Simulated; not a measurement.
# CoPbBr3, r2SCAN: a self-consistent calculation at fixed positions

Program: an electronic-structure code (development build), plane waves with its own PAW datasets. The cell is a known structure type with other elements put in, then strained and with its atoms displaced. It was generated, and needn't be a real material.

## Input

Lengths are in Å, energies in eV and positions fractional. Keys for the starting density, mixing and convergence are left out.

```yaml
crystal:
  lattice:
    - [4.942715, -0.008289, 0.016537]
    - [-0.008289, 4.955695, 0.010272]
    - [0.016537, 0.010272, 4.996838]
  atoms:
    - { symbol: Co, position: [0.502448, 0.556772, 0.515833] }
    - { symbol: Pb, position: [0.020942, 0.976536, 0.989408] }
    - { symbol: Br, position: [0.483933, 0.484182, 0.001011] }
    - { symbol: Br, position: [0.966216, 0.489603, 0.503528] }
    - { symbol: Br, position: [0.459759, 0.001568, 0.522673] }
kpoints:
  mp_grid: { grid: [4, 4, 4], shift: [0.5, 0.0, 0.0] }
magnetization:
  spin_polarized: false
scf:
  occupations: { method: gaussian, width: 0.0486 }
  lower_state_search: "off"
hamiltonian:
  pseudopotentials: { kind: paw }
  xc: r2scan
basis:
  ecutwfc: 500
```

## Result

- Free energy: -25432.0907 eV per cell, -5086.4181 eV per atom (its zero depends on the PAW datasets)
- Energy extrapolated to zero smearing: -25432.0879 eV per cell
- Valence electrons: 52
- k-points at the start of the run: 32
- Spin: not polarised

Electrons near each atom are the smooth valence density's integral over a sphere (radii in Å: Co 1.39, Pb 1.40, Br 1.40). The spheres may overlap, only waves up to 11 Å⁻¹ are summed, and the values aren't ionic charges.

| Atom | Electrons |
|---|---|
| Co 1 | 16.75 |
| Pb 2 | 11.69 |
| Br 3 | 6.16 |
| Br 4 | 6.19 |
| Br 5 | 6.24 |

Long-wave Fourier components of the smooth valence density, as its integral over the cell times exp(-iG·r), in electrons:

| h k l | d, Å | Re | Im |
|---|---|---|---|
| 0 0 1 | 4.997 | -9.45 | 3.01 |
| 0 1 0 | 4.956 | -8.69 | 5.93 |
| 1 0 0 | 4.943 | -9.50 | -1.86 |
| 0 1 1 | 3.526 | 16.8 | -3.82 |
| 1 0 1 | 3.526 | 18.3 | -2.78 |
| 0 1 -1 | 3.511 | 17.9 | -3.35 |
| 1 -1 0 | 3.506 | 17.4 | 0.71 |
| 1 0 -1 | 3.502 | 17.9 | -0.38 |
| 1 1 0 | 3.494 | 17.5 | -5.99 |
| 1 1 1 | 2.873 | 3.83 | 7.70 |
| 1 -1 1 | 2.872 | 2.77 | -3.83 |
| 1 -1 -1 | 2.867 | 3.11 | -6.17 |
| 1 1 -1 | 2.853 | 2.60 | 5.29 |
| 0 0 2 | 2.498 | 22.7 | -2.11 |

This state isn't known to be the ground state.
